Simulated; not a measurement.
# Tm3SiMn3Ga2, PBE: a self-consistent calculation at fixed positions

Program: an electronic-structure code (development build), plane waves with its own PAW datasets. The cell matches entry 1532930 of the Crystallography Open Database, at 0.979 times its volume per atom.

## Input

Lengths are in Å, energies in eV and positions fractional. Keys for the starting density, mixing and convergence are left out.

```yaml
crystal:
  lattice:
    - [3.413074, 5.911612, 0.0]
    - [-3.413074, 5.911612, 0.0]
    - [0.0, 0.0, 4.159234]
  atoms:
    - { symbol: Tm, position: [0.568, 0.432, 0.5] }
    - { symbol: Tm, position: [0.432, 0.0, 0.5] }
    - { symbol: Tm, position: [0.0, 0.568, 0.5] }
    - { symbol: Si, position: [0.0, 0.0, 0.5] }
    - { symbol: Mn, position: [0.242, 0.758, 0.0] }
    - { symbol: Mn, position: [0.758, 0.0, 0.0] }
    - { symbol: Mn, position: [0.0, 0.242, 0.0] }
    - { symbol: Ga, position: [0.3333, 0.3334, 0.0] }
    - { symbol: Ga, position: [0.6667, 0.6666, 0.0] }
kpoints:
  mp_grid: { grid: [3, 3, 4], shift: [0.0, 0.0, 0.0] }
magnetization:
  spin_polarized: false
scf:
  occupations: { method: fermi_dirac }
  lower_state_search: "off"
hamiltonian:
  pseudopotentials: { kind: paw }
  xc: pbe
basis:
  ecutwfc: 420
```

## Result

- Free energy: -58632.2384 eV per cell, -6514.6932 eV per atom (its zero depends on the PAW datasets)
- Energy extrapolated to zero smearing: -58631.5290 eV per cell
- Valence electrons: 144
- k-points at the start of the run: 12
- Spin: not polarised

Electrons near each atom are the smooth valence density's integral over a sphere (radii in Å: Tm 1.40, Si 1.40, Mn 1.40, Ga 1.40). The spheres may overlap, only waves up to 11 Å⁻¹ are summed, and the values aren't ionic charges.

| Atom | Electrons |
|---|---|
| Tm 1 | 20.92 |
| Tm 2 | 20.92 |
| Tm 3 | 20.92 |
| Si 4 | 3.30 |
| Mn 5 | 14.35 |
| Mn 6 | 14.35 |
| Mn 7 | 14.35 |
| Ga 8 | 12.23 |
| Ga 9 | 12.23 |

Long-wave Fourier components of the smooth valence density, as its integral over the cell times exp(-iG·r), in electrons:

| h k l | d, Å | Re | Im |
|---|---|---|---|
| 0 1 0 | 5.912 | -10.6 | 0.00 |
| 1 0 0 | 5.912 | -10.6 | 0.00 |
| 1 1 0 | 5.912 | -10.6 | 0.00 |
| 0 0 1 | 4.159 | 0.64 | 0.00 |
| 1 -1 0 | 3.413 | -8.76 | -5.48 |
| 1 2 0 | 3.413 | -8.76 | -5.48 |
| 2 1 0 | 3.413 | -8.76 | 5.48 |
| 0 1 1 | 3.402 | 14.9 | 0.00 |
| 0 1 -1 | 3.402 | 14.9 | 0.00 |
| 1 0 1 | 3.402 | 14.9 | 0.00 |
| 1 0 -1 | 3.402 | 14.9 | 0.00 |
| 1 1 1 | 3.402 | 14.9 | 0.00 |
| 1 1 -1 | 3.402 | 14.9 | 0.00 |
| 0 2 0 | 2.956 | 17.9 | 0.00 |

This state isn't known to be the ground state.
